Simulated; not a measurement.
# As8Hf3, r2SCAN with spin-orbit coupling: a self-consistent calculation at fixed positions

Program: an electronic-structure code (development build), plane waves with its own PAW datasets. The cell is a crystal's, with a point defect. It was generated, and needn't be a real material.

## Input

Lengths are in Å, energies in eV and positions fractional. Keys for the starting density, mixing and convergence are left out.

```yaml
crystal:
  lattice:
    - [0.016596, 4.184531, 0.056728]
    - [4.085352, 0.016596, 0.036012]
    - [1.937732, 1.922177, -13.439101]
  atoms:
    - { symbol: As, position: [0.244826, 0.25122, 0.505477] }
    - { symbol: As, position: [0.998032, 0.487401, 0.001779] }
    - { symbol: As, position: [0.508615, 0.991207, 0.999188] }
    - { symbol: As, position: [0.737897, 0.746357, 0.501737] }
    - { symbol: As, position: [0.409861, 0.42692, 0.171947] }
    - { symbol: As, position: [0.155046, 0.661965, 0.674908] }
    - { symbol: As, position: [0.328924, 0.844493, 0.324979] }
    - { symbol: As, position: [0.593994, 0.550621, 0.835425] }
    - { symbol: Hf, position: [0.0576, 0.057301, 0.849496] }
    - { symbol: Hf, position: [0.825991, 0.326981, 0.352538] }
    - { symbol: Hf, position: [0.68496, 0.185451, 0.648812] }
kpoints:
  mp_grid: { grid: [4, 5, 2], shift: [0.0, 0.5, 0.0] }
magnetization:
  noncollinear: true
  spin_orbit: true
scf:
  occupations: { method: fermi_dirac }
hamiltonian:
  pseudopotentials: { kind: paw_fr }
  xc: r2scan
basis:
  ecutwfc: 500
```

## Result

- Free energy: -86016.3547 eV per cell, -7819.6686 eV per atom (its zero depends on the PAW datasets)
- Energy extrapolated to zero smearing: -86016.2567 eV per cell
- Valence electrons: 198
- k-points at the start of the run: 22
- Spin: spinor wavefunctions, with every site's spin moment under 0.01 μB

Electrons near each atom are the smooth valence density's integral over a sphere (radii in Å: As 1.40, Hf 1.40). The spheres may overlap, only waves up to 11 Å⁻¹ are summed, and the values aren't ionic charges.

| Atom | Electrons |
|---|---|
| As 1 | 14.13 |
| As 2 | 13.89 |
| As 3 | 13.92 |
| As 4 | 14.14 |
| As 5 | 13.72 |
| As 6 | 14.10 |
| As 7 | 14.02 |
| As 8 | 14.07 |
| Hf 9 | 23.86 |
| Hf 10 | 23.72 |
| Hf 11 | 23.84 |

Long-wave Fourier components of the smooth valence density, as its integral over the cell times exp(-iG·r), in electrons:

| h k l | d, Å | Re | Im |
|---|---|---|---|
| 0 0 1 | 13.480 | -14.3 | 20.9 |
| 0 0 2 | 6.740 | 3.46 | 21.7 |
| 0 0 3 | 4.493 | 19.3 | 9.05 |
| 1 0 0 | 4.151 | 1.18 | 10.5 |
| 1 0 1 | 4.117 | -5.57 | -3.24 |
| 0 1 0 | 4.049 | -4.04 | -25.8 |
| 0 1 1 | 4.029 | 0.36 | 25.6 |
| 1 0 -1 | 3.832 | 6.85 | -27.6 |
| 1 0 2 | 3.754 | -0.80 | 27.8 |
| 0 1 -1 | 3.743 | 2.75 | -9.67 |
| 0 1 2 | 3.695 | 3.05 | 12.5 |
| 0 0 4 | 3.370 | -19.7 | -11.7 |
| 1 0 -2 | 3.349 | 6.01 | -17.6 |
| 0 1 -2 | 3.283 | 6.04 | -8.18 |

This state isn't known to be the ground state.
